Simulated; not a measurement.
# Sb2Ni2Sm, PBE: a self-consistent calculation at fixed positions

Program: an electronic-structure code (development build), plane waves with its own PAW datasets. The cell matches entry 1538978 of the Crystallography Open Database, at 1.031 times its volume per atom.

## Input

Lengths are in Å, energies in eV and positions fractional. Keys for the starting density, mixing and convergence are left out.

```yaml
crystal:
  lattice:
    - [0.0, 4.304536, 0.0]
    - [4.304536, 0.0, 0.0]
    - [2.152268, 2.152268, -4.954106]
  atoms:
    - { symbol: Sb, position: [0.375, 0.375, 0.25] }
    - { symbol: Sb, position: [0.625, 0.625, 0.75] }
    - { symbol: Ni, position: [0.75, 0.25, 0.5] }
    - { symbol: Ni, position: [0.25, 0.75, 0.5] }
    - { symbol: Sm, position: [0.0, 0.0, 0.0] }
kpoints:
  mp_grid: { grid: [5, 5, 4], shift: [0.0, 0.0, 0.0] }
magnetization:
  spin_polarized: false
scf:
  occupations: { method: fermi_dirac }
  lower_state_search: "off"
hamiltonian:
  pseudopotentials: { kind: paw }
  xc: pbe
basis:
  ecutwfc: 420
```

## Result

- Free energy: -32890.5148 eV per cell, -6578.1030 eV per atom (its zero depends on the PAW datasets)
- Energy extrapolated to zero smearing: -32890.0936 eV per cell
- Valence electrons: 82
- k-points at the start of the run: 33
- Spin: not polarised

Electrons near each atom are the smooth valence density's integral over a sphere (radii in Å: Sb 1.40, Ni 1.38, Sm 1.40). The spheres may overlap, only waves up to 11 Å⁻¹ are summed, and the values aren't ionic charges.

| Atom | Electrons |
|---|---|
| Sb 1 | 13.60 |
| Sb 2 | 13.60 |
| Ni 3 | 17.88 |
| Ni 4 | 17.88 |
| Sm 5 | 13.76 |

Long-wave Fourier components of the smooth valence density, as its integral over the cell times exp(-iG·r), in electrons:

| h k l | d, Å | Re | Im |
|---|---|---|---|
| 0 0 1 | 4.954 | -19.9 | 0.00 |
| 0 1 0 | 3.948 | -4.37 | 0.00 |
| 0 1 1 | 3.948 | -4.37 | 0.00 |
| 1 0 0 | 3.948 | -4.37 | 0.00 |
| 1 0 1 | 3.948 | -4.37 | 0.00 |
| 1 1 1 | 3.044 | -0.83 | 0.00 |
| 1 -1 0 | 3.044 | -0.82 | 0.00 |
| 0 1 2 | 2.620 | 18.6 | 0.00 |
| 0 1 -1 | 2.620 | 18.6 | 0.00 |
| 1 0 2 | 2.620 | 18.6 | 0.00 |
| 1 0 -1 | 2.620 | 18.6 | 0.00 |
| 1 1 0 | 2.593 | 32.6 | 0.00 |
| 1 1 2 | 2.593 | 32.6 | 0.00 |
| 1 -1 1 | 2.593 | 32.6 | 0.00 |

This state isn't known to be the ground state.
